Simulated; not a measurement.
# CeSn2Ni2, r2SCAN0: a self-consistent calculation at fixed positions

Program: an electronic-structure code (development build), plane waves with its own PAW datasets. The cell is strained, with displaced atoms. It was generated, and needn't be a real material.

## Input

Lengths are in Å, energies in eV and positions fractional. Keys for the starting density, mixing and convergence are left out.

```yaml
crystal:
  lattice:
    - [0.017358, 4.492962, 0.006513]
    - [4.440346, 0.017358, -0.030273]
    - [2.263452, 2.247716, -5.206398]
  atoms:
    - { symbol: Ce, position: [0.99583, 0.023805, 0.969639], spin: 1.0 }
    - { symbol: Sn, position: [0.376568, 0.335786, 0.221703] }
    - { symbol: Sn, position: [0.603673, 0.607018, 0.77058] }
    - { symbol: Ni, position: [0.755139, 0.26995, 0.506708], spin: 2.0 }
    - { symbol: Ni, position: [0.214629, 0.748807, 0.498174], spin: 2.0 }
kpoints:
  mp_grid: { grid: [3, 3, 2], shift: [0, 0, 0] }
magnetization:
  spin_polarized: true
scf:
  occupations: { method: fermi_dirac }
hamiltonian:
  pseudopotentials: { kind: paw }
  xc: r2scan0
basis:
  ecutwfc: 500
```

## Result

- Free energy: -30352.2750 eV per cell, -6070.4550 eV per atom (its zero depends on the PAW datasets)
- Energy extrapolated to zero smearing: -30352.2705 eV per cell
- Valence electrons: 76
- k-points at the start of the run: 10
- Spin: collinear
- Total spin moment of the cell: about 2.6 μB

Electrons near each atom are the smooth valence density's integral over a sphere (radii in Å: Ce 1.40, Sn 1.40, Ni 1.38). The spheres may overlap, only waves up to 11 Å⁻¹ are summed, and the values aren't ionic charges. The spin moments are the program's own, from other spheres that don't overlap.

| Atom | Electrons | Spin moment, μB |
|---|---|---|
| Ce 1 | 9.24 | 0.98 |
| Sn 2 | 12.65 | -0.01 |
| Sn 3 | 12.71 | -0.01 |
| Ni 4 | 17.46 | 0.91 |
| Ni 5 | 17.51 | 0.89 |

Long-wave Fourier components of the smooth valence density, as the integral over the cell of the density times exp(-iG·r), in electrons:

| h k l | d, Å | Re | Im |
|---|---|---|---|
| 0 0 1 | 5.194 | -20.8 | 2.19 |
| 1 0 0 | 4.128 | -4.68 | -0.43 |
| 1 0 1 | 4.119 | -13.6 | -0.23 |
| 0 1 1 | 4.103 | -7.21 | -3.45 |
| 0 1 0 | 4.063 | -8.49 | -3.29 |
| 1 1 1 | 3.170 | -6.14 | 4.23 |
| 1 -1 0 | 3.146 | -6.10 | -5.40 |
| 0 1 2 | 2.749 | 6.47 | 2.51 |
| 1 0 -1 | 2.747 | 9.16 | -0.58 |
| 1 0 2 | 2.739 | 16.0 | 2.72 |
| 1 1 2 | 2.715 | 33.0 | 2.32 |
| 0 1 -1 | 2.713 | 14.0 | 0.16 |
| 1 -1 -1 | 2.705 | 33.4 | 3.70 |
| 1 1 0 | 2.697 | 29.1 | 0.46 |

This state isn't known to be the ground state. A hybrid can settle in a wrong state on a partly filled d or f shell, so these values are doubtful.
